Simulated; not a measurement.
# Rb2Mn4O4, a composed functional: a self-consistent calculation at fixed positions

Program: an electronic-structure code (development build), plane waves with its own PAW datasets. The cell is a known structure type with other elements put in, at an estimated volume. It was generated, and needn't be a real material.

## Input

Lengths are in Å, energies in eV and positions fractional. Keys for the starting density, mixing and convergence are left out.

```yaml
crystal:
  lattice:
    - [0.0, 5.90891498, 0.0]
    - [5.90891498, 0.0, 0.0]
    - [2.95445799, 2.95445799, -5.19637534]
  atoms:
    - { symbol: Rb, position: [0.875, 0.125, 0.75] }
    - { symbol: Rb, position: [0.125, 0.875, 0.25] }
    - { symbol: Mn, position: [0.5, 0.5, 0.0] }
    - { symbol: Mn, position: [0.5, 0.0, 0.5] }
    - { symbol: Mn, position: [0.0, 0.5, 0.0] }
    - { symbol: Mn, position: [0.5, 0.5, 0.5] }
    - { symbol: O, position: [0.385, 0.135, 0.73] }
    - { symbol: O, position: [0.135, 0.385, 0.23] }
    - { symbol: O, position: [0.615, 0.865, 0.27] }
    - { symbol: O, position: [0.865, 0.615, 0.77] }
kpoints:
  mp_grid: { grid: [4, 4, 4], shift: [0.0, 0.0, 0.5] }
magnetization:
  spin_polarized: false
scf:
  occupations: { method: fermi_dirac }
  lower_state_search: "off"
hamiltonian:
  pseudopotentials: { kind: paw }
  xc: { exchange: r2scan, correlation: pbe }
basis:
  ecutwfc: 500
```

## Result

- Free energy: -24434.5220 eV per cell, -2443.4522 eV per atom (its zero depends on the PAW datasets)
- Energy extrapolated to zero smearing: -24434.3915 eV per cell
- Valence electrons: 102
- k-points at the start of the run: 11
- Spin: not polarised

Electrons near each atom are the smooth valence density's integral over a sphere (radii in Å: Rb 1.40, Mn 1.40, O 0.95). The spheres may overlap, only waves up to 11 Å⁻¹ are summed, and the values aren't ionic charges.

| Atom | Electrons |
|---|---|
| Rb 1 | 7.52 |
| Rb 2 | 7.52 |
| Mn 3 | 14.51 |
| Mn 4 | 14.51 |
| Mn 5 | 14.51 |
| Mn 6 | 14.51 |
| O 7 | 5.67 |
| O 8 | 5.67 |
| O 9 | 5.67 |
| O 10 | 5.67 |

Long-wave Fourier components of the smooth valence density, as its integral over the cell times exp(-iG·r), in electrons:

| h k l | d, Å | Re | Im |
|---|---|---|---|
| 0 1 0 | 5.137 | -17.4 | 0.00 |
| 0 1 1 | 5.137 | -17.4 | 0.00 |
| 1 0 0 | 5.137 | -17.4 | 0.00 |
| 1 0 1 | 5.137 | 17.4 | 0.00 |
| 1 1 0 | 3.256 | -9.33 | 0.00 |
| 1 1 2 | 3.256 | 9.33 | 0.00 |
| 1 -1 1 | 3.256 | 9.33 | 0.00 |
| 1 -1 -1 | 3.256 | -9.33 | 0.00 |
| 0 1 2 | 2.989 | -28.6 | 0.00 |
| 0 1 -1 | 2.989 | -28.6 | 0.00 |
| 1 0 2 | 2.989 | -28.6 | 0.00 |
| 1 0 -1 | 2.989 | 28.6 | 0.00 |
| 0 2 1 | 2.954 | 25.9 | 0.00 |
| 2 0 1 | 2.954 | -25.9 | 0.00 |

This state isn't known to be the ground state.
